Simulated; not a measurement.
# Cd2FP2, LDA with spin-orbit coupling: a self-consistent calculation at fixed positions

Program: an electronic-structure code (development build), plane waves with its own PAW datasets. The cell is a known structure type with other elements put in, at an estimated volume, with no exact symmetry. It was generated, and needn't be a real material.

## Input

Lengths are in Å, energies in eV and positions fractional. Keys for the starting density, mixing and convergence are left out.

```yaml
crystal:
  lattice:
    - [2.16529592, 3.58883591, -0.01921418]
    - [-2.08854056, 3.54452146, 0.08179406]
    - [-0.16604818, 0.05939509, 6.54651806]
  atoms:
    - { symbol: Cd, position: [0.332183, 0.317303, 0.63742] }
    - { symbol: Cd, position: [0.667613, 0.611941, 0.353606] }
    - { symbol: F, position: [0.9999, 0.984135, 0.998597] }
    - { symbol: P, position: [0.323519, 0.347613, 0.252933] }
    - { symbol: P, position: [0.687486, 0.658815, 0.772583] }
kpoints:
  mp_grid: { grid: [5, 5, 3], shift: [0.0, 0.5, 0.5] }
magnetization:
  noncollinear: true
  spin_orbit: true
scf:
  occupations: { method: fermi_dirac }
hamiltonian:
  pseudopotentials: { kind: paw_fr }
  xc: lda
basis:
  ecutwfc: 420
```

## Result

- Free energy: -18482.9262 eV per cell, -3696.5852 eV per atom (its zero depends on the PAW datasets)
- Energy extrapolated to zero smearing: -18482.8593 eV per cell
- Valence electrons: 57
- k-points at the start of the run: 38
- Spin: spinor wavefunctions, with every site's spin moment under 0.01 μB

Electrons near each atom are the smooth valence density's integral over a sphere (radii in Å: Cd 1.40, F 0.96, P 1.39). The spheres may overlap, only waves up to 11 Å⁻¹ are summed, and the values aren't ionic charges.

| Atom | Electrons |
|---|---|
| Cd 1 | 18.94 |
| Cd 2 | 18.98 |
| F 3 | 6.53 |
| P 4 | 4.38 |
| P 5 | 4.12 |

Long-wave Fourier components of the smooth valence density, as its integral over the cell times exp(-iG·r), in electrons:

| h k l | d, Å | Re | Im |
|---|---|---|---|
| 0 0 1 | 6.540 | -15.5 | -0.64 |
| 1 0 0 | 3.686 | -10.9 | 0.01 |
| 0 1 0 | 3.616 | -14.2 | -3.37 |
| 1 1 0 | 3.566 | -8.00 | -1.85 |
| 0 0 2 | 3.270 | -4.20 | 0.41 |
| 1 0 -1 | 3.258 | -1.04 | 0.38 |
| 0 1 1 | 3.236 | 29.6 | 7.95 |
| 1 0 1 | 3.166 | 29.6 | 1.26 |
| 1 1 1 | 3.155 | -3.73 | -3.02 |
| 1 1 -1 | 3.106 | 28.4 | 5.55 |
| 0 1 -1 | 3.098 | 2.02 | -0.64 |
| 0 1 2 | 2.490 | -8.82 | -3.81 |
| 1 0 -2 | 2.487 | 27.8 | -1.17 |
| 1 1 2 | 2.433 | 27.2 | 6.53 |

This state isn't known to be the ground state.
